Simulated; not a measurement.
# N4Be4Ca2, PBE: a self-consistent calculation at fixed positions

Program: an electronic-structure code (development build), plane waves with its own PAW datasets. The cell is strained, with displaced atoms. It was generated, and needn't be a real material.

## Input

Lengths are in Å, energies in eV and positions fractional. Keys for the starting density, mixing and convergence are left out.

```yaml
crystal:
  lattice:
    - [-2.833015, 2.816192, 3.491891]
    - [2.806925, -2.822313, 3.475748]
    - [2.850379, 2.839676, -3.496839]
  atoms:
    - { symbol: "N", position: [0.360004, 0.822815, 0.165973] }
    - { symbol: "N", position: [0.817766, 0.681846, 0.506788] }
    - { symbol: "N", position: [0.683483, 0.195108, 0.834625] }
    - { symbol: "N", position: [0.175332, 0.3357, 0.520518] }
    - { symbol: Be, position: [0.850291, 0.380583, 0.246253] }
    - { symbol: Be, position: [0.385156, 0.148913, 0.50273] }
    - { symbol: Be, position: [0.119217, 0.596437, 0.724809] }
    - { symbol: Be, position: [0.623237, 0.845683, 0.457551] }
    - { symbol: Ca, position: [0.255905, 0.250274, 0.984033] }
    - { symbol: Ca, position: [0.768544, 0.748603, 0.009552] }
kpoints:
  mp_grid: { grid: [4, 4, 5], shift: [0.5, 0.5, 0.5] }
magnetization:
  spin_polarized: false
scf:
  occupations: { method: gaussian, width: 0.096 }
  lower_state_search: "off"
hamiltonian:
  pseudopotentials: { kind: paw }
  xc: pbe
basis:
  ecutwfc: 420
```

## Result

- Free energy: -5550.2096 eV per cell, -555.0210 eV per atom (its zero depends on the PAW datasets)
- Energy extrapolated to zero smearing: -5550.2096 eV per cell
- Valence electrons: 48
- k-points at the start of the run: 40
- Spin: not polarised

Electrons near each atom are the smooth valence density's integral over a sphere (radii in Å: N 1.02, Be 1.31, Ca 1.40). The spheres may overlap, only waves up to 11 Å⁻¹ are summed, and the values aren't ionic charges.

| Atom | Electrons |
|---|---|
| N 1 | 5.01 |
| N 2 | 5.10 |
| N 3 | 4.95 |
| N 4 | 5.08 |
| Be 5 | 3.27 |
| Be 6 | 3.53 |
| Be 7 | 3.70 |
| Be 8 | 4.41 |
| Ca 9 | 8.52 |
| Ca 10 | 8.52 |

Long-wave Fourier components of the smooth valence density, as the integral over the cell of the density times exp(-iG·r), in electrons:

| h k l | d, Å | Re | Im |
|---|---|---|---|
| 1 0 -1 | 4.408 | -1.00 | -1.16 |
| 0 1 -1 | 4.395 | -2.82 | 0.54 |
| 1 0 0 | 4.388 | -0.39 | 0.87 |
| 0 1 0 | 4.376 | -1.17 | -0.06 |
| 0 0 1 | 4.012 | 7.67 | 0.76 |
| 1 -1 0 | 3.987 | 8.83 | -0.06 |
| 1 1 -1 | 3.484 | 6.24 | 0.01 |
| 1 -1 -1 | 2.829 | 2.57 | -1.38 |
| 1 -1 1 | 2.828 | 3.77 | -0.43 |
| 1 1 -2 | 2.639 | -14.4 | -0.04 |
| 2 0 -1 | 2.629 | -12.8 | 3.82 |
| 1 1 0 | 2.622 | -13.5 | 0.22 |
| 0 2 -1 | 2.618 | -12.7 | 0.66 |
| 1 0 -2 | 2.389 | 6.76 | 0.12 |

This state isn't known to be the ground state.
